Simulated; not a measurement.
# Au2Cl6Cs2, a composed functional: a self-consistent calculation at fixed positions

Program: an electronic-structure code (development build), plane waves with its own PAW datasets. The cell is a known structure type with other elements put in, then strained and with its atoms displaced. It was generated, and needn't be a real material.

## Input

Lengths are in Å, energies in eV and positions fractional. Keys for the starting density, mixing and convergence are left out.

```yaml
crystal:
  lattice:
    - [-0.061452, 7.292951, 0.016238]
    - [7.485536, -0.061452, -0.029585]
    - [3.7336, 3.603917, -5.39814]
  atoms:
    - { symbol: Au, position: [0.998066, 0.999075, 0.027237] }
    - { symbol: Au, position: [0.492933, 0.51182, 0.978292] }
    - { symbol: Cl, position: [0.218444, 0.234928, 0.008582] }
    - { symbol: Cl, position: [0.222148, 0.765764, 0.00187] }
    - { symbol: Cl, position: [0.799532, 0.77491, 0.006247] }
    - { symbol: Cl, position: [0.789877, 0.245924, 0.971776] }
    - { symbol: Cl, position: [0.709157, 0.715878, 0.588442] }
    - { symbol: Cl, position: [0.295674, 0.294489, 0.432974] }
    - { symbol: Cs, position: [0.726043, 0.217059, 0.539805] }
    - { symbol: Cs, position: [0.25345, 0.733993, 0.486146] }
kpoints:
  mp_grid: { grid: [2, 2, 2], shift: [0, 0, 0] }
magnetization:
  spin_polarized: false
scf:
  occupations: { method: fermi_dirac, width: 0.0391 }
hamiltonian:
  pseudopotentials: { kind: paw }
  xc: { exchange: pbe, correlation: pbe, exx: { coeff: 0.073 } }
basis:
  ecutwfc: 420
```

## Result

The hybrid ran on the mesh above. Its free energy and density were then corrected to a 3×3×4 mesh, by adding the change that a PBE run showed between the two meshes.

- Free energy: -44130.8313 eV per cell, -4413.0831 eV per atom (its zero depends on the PAW datasets)
- Valence electrons: 98
- k-points at the start of the run: 8
- Spin: not polarised

Electrons near each atom are the smooth valence density's integral over a sphere (radii in Å: Au 1.40, Cl 1.28, Cs 1.40). The spheres may overlap, only waves up to 11 Å⁻¹ are summed, and the values aren't ionic charges.

| Atom | Electrons |
|---|---|
| Au 1 | 17.93 |
| Au 2 | 17.97 |
| Cl 3 | 6.29 |
| Cl 4 | 6.19 |
| Cl 5 | 6.24 |
| Cl 6 | 6.19 |
| Cl 7 | 6.45 |
| Cl 8 | 6.21 |
| Cs 9 | 6.69 |
| Cs 10 | 6.69 |

Long-wave Fourier components of the smooth valence density, as the integral over the cell of the density times exp(-iG·r), in electrons:

| h k l | d, Å | Re | Im |
|---|---|---|---|
| 0 1 1 | 6.171 | 1.68 | -3.32 |
| 0 1 0 | 6.126 | -0.03 | 1.43 |
| 1 0 0 | 6.053 | 1.11 | -0.84 |
| 1 0 1 | 6.028 | 0.65 | -5.51 |
| 0 0 1 | 5.391 | 32.2 | 1.52 |
| 1 -1 0 | 5.267 | 31.4 | 2.99 |
| 1 1 1 | 5.180 | 31.6 | -2.15 |
| 1 -1 -1 | 3.784 | 28.3 | 2.34 |
| 1 -1 1 | 3.751 | 27.0 | -1.19 |
| 0 2 1 | 3.742 | 26.9 | -0.73 |
| 1 1 2 | 3.740 | 27.2 | 3.22 |
| 1 1 0 | 3.731 | 28.1 | 2.10 |
| 2 0 1 | 3.646 | 27.5 | 1.76 |
| 0 1 2 | 3.250 | 5.42 | -7.31 |

This state isn't known to be the ground state.
